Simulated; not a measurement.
# InOF, r2SCAN: a self-consistent calculation at fixed positions

Program: an electronic-structure code (development build), plane waves with its own PAW datasets. The system is an isolated atom, molecule or cluster in a periodic box.

## Input

Lengths are in Å, energies in eV and positions fractional. Keys for the starting density, mixing and convergence are left out.

```yaml
crystal:
  lattice:
    - [10.921929, 0.0, 0.0]
    - [0.0, 10.921929, 0.0]
    - [0.0, 0.0, 10.921929]
  atoms:
    - { symbol: In, position: [0.5, 0.5, 0.5] }
    - { symbol: O, position: [0.5, 0.5, 0.665485333] }
    - { symbol: F, position: [0.5, 0.5, 0.322331794] }
kpoints:
  mp_grid: { grid: [1, 1, 1], shift: [0.0, 0.0, 0.0] }
magnetization:
  spin_polarized: false
scf:
  occupations: { method: gaussian, width: 0.0363 }
  lower_state_search: "off"
hamiltonian:
  pseudopotentials: { kind: paw }
  xc: r2scan
basis:
  ecutwfc: 500
```

## Result

- Free energy: -6986.4826 eV per cell, -2328.8275 eV per atom (its zero depends on the PAW datasets)
- Energy extrapolated to zero smearing: -6986.4826 eV per cell
- Valence electrons: 26
- k-points at the start of the run: 1
- Spin: not polarised

Electrons near each atom are the smooth valence density's integral over a sphere (radii in Å: In 1.40, O 0.95, F 0.96). The spheres may overlap, only waves up to 11 Å⁻¹ are summed, and the values aren't ionic charges.

| Atom | Electrons |
|---|---|
| In 1 | 11.83 |
| O 2 | 5.55 |
| F 3 | 6.69 |

Long-wave Fourier components of the smooth valence density, as its integral over the cell times exp(-iG·r), in electrons:

| h k l | d, Å | Re | Im |
|---|---|---|---|
| 0 0 1 | 10.922 | -17.9 | -0.91 |
| 0 1 0 | 10.922 | -25.1 | 0.00 |
| 1 0 0 | 10.922 | -25.1 | 0.00 |
| 0 1 1 | 7.723 | 17.3 | 0.94 |
| 0 1 -1 | 7.723 | 17.3 | -0.94 |
| 1 0 1 | 7.723 | 17.3 | 0.94 |
| 1 0 -1 | 7.723 | 17.3 | -0.94 |
| 1 1 0 | 7.723 | 24.3 | 0.00 |
| 1 -1 0 | 7.723 | 24.3 | 0.00 |
| 1 1 1 | 6.306 | -16.7 | -0.98 |
| 1 1 -1 | 6.306 | -16.7 | 0.98 |
| 1 -1 1 | 6.306 | -16.7 | -0.98 |
| 1 -1 -1 | 6.306 | -16.7 | 0.98 |
| 0 0 2 | 5.461 | 3.16 | 0.07 |

This state isn't known to be the ground state.
